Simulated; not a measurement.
# Li2Cu2Ir2O8, r2SCAN: a self-consistent calculation at fixed positions

Program: an electronic-structure code (development build), plane waves with its own PAW datasets. The cell is a known structure type with other elements put in, at an estimated volume. It was generated, and needn't be a real material.

## Input

Lengths are in Å, energies in eV and positions fractional. Keys for the starting density, mixing and convergence are left out.

```yaml
crystal:
  lattice:
    - [0.0, 5.916212, 0.0]
    - [5.766499, 0.0, 0.0]
    - [2.883249, 2.958106, -4.459819]
  atoms:
    - { symbol: Li, position: [0.0, 0.0, 0.5] }
    - { symbol: Li, position: [0.0, 0.5, 0.5] }
    - { symbol: Cu, position: [0.0, 0.0, 0.0] }
    - { symbol: Cu, position: [0.5, 0.0, 0.0] }
    - { symbol: Ir, position: [0.636, 0.386, 0.228] }
    - { symbol: Ir, position: [0.364, 0.614, 0.772] }
    - { symbol: O, position: [0.2912, 0.2748, 0.4504] }
    - { symbol: O, position: [0.7584, 0.2748, 0.4504] }
    - { symbol: O, position: [0.7088, 0.7252, 0.5496] }
    - { symbol: O, position: [0.2416, 0.7252, 0.5496] }
    - { symbol: O, position: [0.2493, 0.2345, 0.0014] }
    - { symbol: O, position: [0.2493, 0.7641, 0.0014] }
    - { symbol: O, position: [0.7507, 0.2359, 0.9986] }
    - { symbol: O, position: [0.7507, 0.7655, 0.9986] }
kpoints:
  mp_grid: { grid: [4, 4, 4], shift: [0.0, 0.0, 0.5] }
magnetization:
  spin_polarized: false
scf:
  occupations: { method: fermi_dirac }
  lower_state_search: "off"
hamiltonian:
  pseudopotentials: { kind: paw }
  xc: r2scan
basis:
  ecutwfc: 500
```

## Result

- Free energy: -42108.0402 eV per cell, -3007.7172 eV per atom (its zero depends on the PAW datasets)
- Energy extrapolated to zero smearing: -42107.9376 eV per cell
- Valence electrons: 126
- k-points at the start of the run: 17
- Spin: not polarised

Electrons near each atom are the smooth valence density's integral over a sphere (radii in Å: Li 1.40, Cu 1.40, Ir 1.40, O 0.95). The spheres may overlap, only waves up to 11 Å⁻¹ are summed, and the values aren't ionic charges.

| Atom | Electrons |
|---|---|
| Li 1 | 3.04 |
| Li 2 | 3.04 |
| Cu 3 | 18.81 |
| Cu 4 | 18.81 |
| Ir 5 | 17.62 |
| Ir 6 | 17.62 |
| O 7 | 5.84 |
| O 8 | 5.84 |
| O 9 | 5.84 |
| O 10 | 5.84 |
| O 11 | 5.77 |
| O 12 | 5.77 |
| O 13 | 5.77 |
| O 14 | 5.77 |

Long-wave Fourier components of the smooth valence density, as its integral over the cell times exp(-iG·r), in electrons:

| h k l | d, Å | Re | Im |
|---|---|---|---|
| 1 0 0 | 4.930 | -15.0 | 0.00 |
| 1 0 1 | 4.930 | 15.0 | 0.00 |
| 0 1 0 | 4.843 | 12.4 | 0.00 |
| 0 1 1 | 4.843 | 12.4 | 0.00 |
| 0 0 1 | 4.460 | 33.1 | 0.00 |
| 1 1 0 | 3.030 | 19.8 | 0.00 |
| 1 1 2 | 3.030 | -19.8 | 0.00 |
| 1 -1 1 | 3.030 | -19.8 | 0.00 |
| 1 -1 -1 | 3.030 | 19.8 | 0.00 |
| 2 0 1 | 2.958 | 5.82 | 0.00 |
| 0 2 1 | 2.883 | 43.7 | 0.00 |
| 1 0 2 | 2.657 | 16.2 | 0.00 |
| 1 0 -1 | 2.657 | -16.2 | 0.00 |
| 0 1 2 | 2.643 | 45.7 | 0.00 |

This state isn't known to be the ground state.
